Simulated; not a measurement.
# CoS4Mo2, HSE06: a self-consistent calculation at fixed positions

Program: an electronic-structure code (development build), plane waves with its own PAW datasets. The cell is strained, with displaced atoms. It was generated, and needn't be a real material.

## Input

Lengths are in Å, energies in eV and positions fractional. Keys for the starting density, mixing and convergence are left out.

```yaml
crystal:
  lattice:
    - [-0.011356, 3.295103, 0.156243]
    - [3.82987, -1.414231, 5.107932]
    - [2.966205, -0.256002, -5.197114]
  atoms:
    - { symbol: Co, position: [0.954705, 0.018758, 0.020633] }
    - { symbol: S, position: [0.415534, 0.722805, 0.027503] }
    - { symbol: S, position: [0.672667, 0.267898, 0.964939] }
    - { symbol: S, position: [0.186666, 0.212278, 0.381647] }
    - { symbol: S, position: [0.876925, 0.764401, 0.566023] }
    - { symbol: Mo, position: [0.229201, 0.528465, 0.328179] }
    - { symbol: Mo, position: [0.729617, 0.494497, 0.650601] }
kpoints:
  mp_grid: { grid: [4, 2, 2], shift: [0, 0, 0] }
magnetization:
  spin_polarized: false
scf:
  occupations: { method: fermi_dirac }
hamiltonian:
  pseudopotentials: { kind: paw }
  xc: hse06
total_charge: 1
basis:
  ecutwfc: 420
```

## Result

The hybrid ran on the mesh above. Its free energy and density were then corrected to a 6×3×4 mesh, by adding the change that a PBE run showed between the two meshes.

- Free energy: -18663.1332 eV per cell, -2666.1619 eV per atom (its zero depends on the PAW datasets)
- Valence electrons: 68
- k-points at the start of the run: 12
- Spin: not polarised

Electrons near each atom are the smooth valence density's integral over a sphere (radii in Å: Co 1.39, S 1.32, Mo 1.40). The spheres may overlap, only waves up to 11 Å⁻¹ are summed, and the values aren't ionic charges.

| Atom | Electrons |
|---|---|
| Co 1 | 16.89 |
| S 2 | 5.26 |
| S 3 | 5.34 |
| S 4 | 5.81 |
| S 5 | 6.05 |
| Mo 6 | 13.06 |
| Mo 7 | 13.08 |

Long-wave Fourier components of the smooth valence density, as its integral over the cell times exp(-iG·r), in electrons:

| h k l | d, Å | Re | Im |
|---|---|---|---|
| 0 1 0 | 5.888 | -7.59 | -0.09 |
| 0 0 1 | 5.464 | 4.46 | -3.86 |
| 0 1 -1 | 5.175 | 25.4 | -1.54 |
| 0 1 1 | 3.384 | 19.8 | -4.29 |
| 1 0 0 | 3.197 | 11.8 | 4.14 |
| 0 2 -1 | 3.180 | 7.68 | -0.43 |
| 1 -1 0 | 3.130 | 11.7 | 4.46 |
| 1 0 -1 | 2.989 | 21.6 | 6.75 |
| 0 1 -2 | 2.977 | 13.3 | 1.36 |
| 0 2 0 | 2.944 | 17.1 | -6.10 |
| 1 -1 1 | 2.774 | 19.5 | 7.45 |
| 0 0 2 | 2.732 | 11.4 | -3.17 |
| 1 1 -1 | 2.669 | 6.77 | 1.40 |
| 1 -1 -1 | 2.661 | -6.99 | 7.26 |

This state isn't known to be the ground state.
